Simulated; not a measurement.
# ReF6, PBE: a self-consistent calculation at fixed positions

Program: an electronic-structure code (development build), plane waves with its own PAW datasets. The system is an isolated atom, molecule or cluster in a periodic box.

## Input

Lengths are in Å, energies in eV and positions fractional. Keys for the starting density, mixing and convergence are left out.

```yaml
crystal:
  lattice:
    - [11.417413, 0.0, 0.0]
    - [0.0, 11.417413, 0.0]
    - [0.0, 0.0, 11.417413]
  atoms:
    - { symbol: Re, position: [0.5, 0.5, 0.5], spin: 2 }
    - { symbol: F, position: [0.670568165, 0.5, 0.5] }
    - { symbol: F, position: [0.5, 0.670568165, 0.5] }
    - { symbol: F, position: [0.329431835, 0.5, 0.5] }
    - { symbol: F, position: [0.5, 0.329431835, 0.5] }
    - { symbol: F, position: [0.5, 0.5, 0.670568165] }
    - { symbol: F, position: [0.5, 0.5, 0.329431835] }
kpoints:
  mp_grid: { grid: [1, 1, 1], shift: [0.0, 0.0, 0.0] }
magnetization:
  spin_polarized: true
scf:
  occupations: { method: methfessel_paxton, width: 0.0379 }
hamiltonian:
  pseudopotentials: { kind: paw }
  xc: pbe
total_charge: -1
basis:
  ecutwfc: 420
```

## Result

- Free energy: -15721.2616 eV per cell, -2245.8945 eV per atom (its zero depends on the PAW datasets)
- Energy extrapolated to zero smearing: -15721.2581 eV per cell
- Valence electrons: 58
- k-points at the start of the run: 1
- Spin: collinear
- Total spin moment of the cell: about 2.0 μB

Electrons near each atom are the smooth valence density's integral over a sphere (radii in Å: Re 1.40, F 0.96). The spheres may overlap, only waves up to 11 Å⁻¹ are summed, and the values aren't ionic charges. The spin moments are the program's own, from other spheres that don't overlap.

| Atom | Electrons | Spin moment, μB |
|---|---|---|
| Re 1 | 14.05 | 0.96 |
| F 2 | 6.68 | 0.06 |
| F 3 | 6.68 | 0.06 |
| F 4 | 6.68 | 0.06 |
| F 5 | 6.68 | 0.06 |
| F 6 | 6.68 | 0.06 |
| F 7 | 6.68 | 0.06 |

Long-wave Fourier components of the smooth valence density, as its integral over the cell times exp(-iG·r), in electrons:

| h k l | d, Å | Re | Im |
|---|---|---|---|
| 0 0 1 | 11.417 | -48.9 | 0.00 |
| 0 1 0 | 11.417 | -48.9 | 0.00 |
| 1 0 0 | 11.417 | -48.9 | 0.00 |
| 0 1 1 | 8.073 | 40.2 | 0.00 |
| 0 1 -1 | 8.073 | 40.2 | 0.00 |
| 1 0 1 | 8.073 | 40.2 | 0.00 |
| 1 0 -1 | 8.073 | 40.2 | 0.00 |
| 1 1 0 | 8.073 | 40.2 | 0.00 |
| 1 -1 0 | 8.073 | 40.2 | 0.00 |
| 1 1 1 | 6.592 | -31.9 | 0.00 |
| 1 1 -1 | 6.592 | -31.9 | 0.00 |
| 1 -1 1 | 6.592 | -31.9 | 0.00 |
| 1 -1 -1 | 6.592 | -31.9 | 0.00 |
| 0 0 2 | 5.709 | 31.3 | 0.00 |

This state isn't known to be the ground state.
